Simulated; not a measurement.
# BiF5Cu, a composed functional: a self-consistent calculation at fixed positions

Program: an electronic-structure code (development build), plane waves with its own PAW datasets. The cell is a known structure type with other elements put in, at an estimated volume. It was generated, and needn't be a real material.

## Input

Lengths are in Å, energies in eV and positions fractional. Keys for the starting density, mixing and convergence are left out.

```yaml
crystal:
  lattice:
    - [5.88519, 0.0, 0.0]
    - [0.034178, 5.29295, 0.0]
    - [-0.600851, -1.187733, 3.709222]
  atoms:
    - { symbol: Bi, position: [0.0, 0.0, 0.0] }
    - { symbol: F, position: [0.1389, 0.2717, 0.8031] }
    - { symbol: F, position: [0.8611, 0.7283, 0.1969] }
    - { symbol: F, position: [0.5, 0.5, 0.5] }
    - { symbol: F, position: [0.686, 0.1416, 0.8871] }
    - { symbol: F, position: [0.314, 0.8584, 0.1129] }
    - { symbol: Cu, position: [0.5, 0.5, 0.0] }
kpoints:
  mp_grid: { grid: [3, 4, 5], shift: [0.0, 0.5, 0.0] }
magnetization:
  spin_polarized: false
scf:
  occupations: { method: fermi_dirac }
  lower_state_search: "off"
hamiltonian:
  pseudopotentials: { kind: paw }
  xc: { exchange: { pbe: 0.88, rpbe: 0.12 }, correlation: pbe }
basis:
  ecutwfc: 420
```

## Result

- Free energy: -23065.1163 eV per cell, -3295.0166 eV per atom (its zero depends on the PAW datasets)
- Energy extrapolated to zero smearing: -23065.0735 eV per cell
- Valence electrons: 69
- k-points at the start of the run: 30
- Spin: not polarised

Electrons near each atom are the smooth valence density's integral over a sphere (radii in Å: Bi 1.40, F 0.96, Cu 1.40). The spheres may overlap, only waves up to 11 Å⁻¹ are summed, and the values aren't ionic charges.

| Atom | Electrons |
|---|---|
| Bi 1 | 12.92 |
| F 2 | 6.70 |
| F 3 | 6.70 |
| F 4 | 6.68 |
| F 5 | 6.72 |
| F 6 | 6.72 |
| Cu 7 | 18.27 |

Long-wave Fourier components of the smooth valence density, as its integral over the cell times exp(-iG·r), in electrons:

| h k l | d, Å | Re | Im |
|---|---|---|---|
| 1 0 0 | 5.811 | -8.74 | 0.00 |
| 0 1 0 | 5.041 | -5.68 | 0.00 |
| 1 -1 0 | 3.890 | 28.0 | 0.00 |
| 1 1 0 | 3.731 | 26.4 | 0.00 |
| 0 0 1 | 3.709 | 32.0 | 0.00 |
| 0 1 -1 | 3.549 | -12.4 | 0.00 |
| 1 0 -1 | 3.378 | -2.92 | 0.00 |
| 1 1 -1 | 3.207 | 19.0 | 0.00 |
| 1 0 1 | 2.924 | -0.66 | 0.00 |
| 2 0 0 | 2.906 | 17.8 | 0.00 |
| 1 -1 1 | 2.877 | 1.32 | 0.00 |
| 0 1 1 | 2.629 | 17.4 | 0.00 |
| 2 -1 0 | 2.564 | -0.63 | 0.00 |
| 1 -1 -1 | 2.526 | 18.6 | 0.00 |

This state isn't known to be the ground state.
